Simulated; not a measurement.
# Sb2Se3, a composed functional: a self-consistent calculation at fixed positions

Program: an electronic-structure code (development build), plane waves with its own PAW datasets. The cell is a known structure type with other elements put in, at an estimated volume. It was generated, and needn't be a real material.

## Input

Lengths are in Å, energies in eV and positions fractional. Keys for the starting density, mixing and convergence are left out.

```yaml
crystal:
  lattice:
    - [4.006368, 0.0, 0.0]
    - [-2.003184, 3.469619, 0.0]
    - [-2.003184, 1.15654, 9.414183]
  atoms:
    - { symbol: Sb, position: [0.6, 0.4, 0.8] }
    - { symbol: Sb, position: [0.4, 0.6, 0.2] }
    - { symbol: Se, position: [0.789, 0.211, 0.367] }
    - { symbol: Se, position: [0.211, 0.789, 0.633] }
    - { symbol: Se, position: [0.0, 0.0, 0.0] }
kpoints:
  mp_grid: { grid: [5, 5, 2], shift: [0.0, 0.0, 0.0] }
magnetization:
  spin_polarized: false
scf:
  occupations: { method: gaussian, width: 0.1219 }
  lower_state_search: "off"
hamiltonian:
  pseudopotentials: { kind: paw }
  xc: { exchange: { slater: 0.23, rpbe: 0.77 }, correlation: pbe }
basis:
  ecutwfc: 420
```

## Result

- Free energy: -29224.0103 eV per cell, -5844.8021 eV per atom (its zero depends on the PAW datasets)
- Energy extrapolated to zero smearing: -29224.0098 eV per cell
- Valence electrons: 78
- k-points at the start of the run: 18
- Spin: not polarised

Electrons near each atom are the smooth valence density's integral over a sphere (radii in Å: Sb 1.40, Se 1.40). The spheres may overlap, only waves up to 11 Å⁻¹ are summed, and the values aren't ionic charges.

| Atom | Electrons |
|---|---|
| Sb 1 | 12.87 |
| Sb 2 | 12.87 |
| Se 3 | 14.86 |
| Se 4 | 14.86 |
| Se 5 | 14.94 |

Long-wave Fourier components of the smooth valence density, as its integral over the cell times exp(-iG·r), in electrons:

| h k l | d, Å | Re | Im |
|---|---|---|---|
| 0 0 1 | 9.414 | 3.43 | 0.00 |
| 0 0 2 | 4.707 | -7.96 | 0.00 |
| 1 0 0 | 3.444 | 1.71 | 0.00 |
| 1 -1 -1 | 3.444 | 1.71 | 0.00 |
| 0 1 0 | 3.444 | 1.71 | 0.00 |
| 1 0 -1 | 3.369 | -2.99 | 0.00 |
| 1 -1 0 | 3.369 | -2.99 | 0.00 |
| 0 1 1 | 3.369 | -2.99 | 0.00 |
| 0 0 3 | 3.138 | 14.5 | 0.00 |
| 1 0 1 | 3.114 | 8.87 | 0.00 |
| 1 -1 -2 | 3.114 | 8.86 | 0.00 |
| 0 1 -1 | 3.114 | 8.87 | 0.00 |
| 1 0 -2 | 2.956 | 48.4 | 0.00 |
| 1 -1 1 | 2.956 | 48.4 | 0.00 |

This state isn't known to be the ground state.
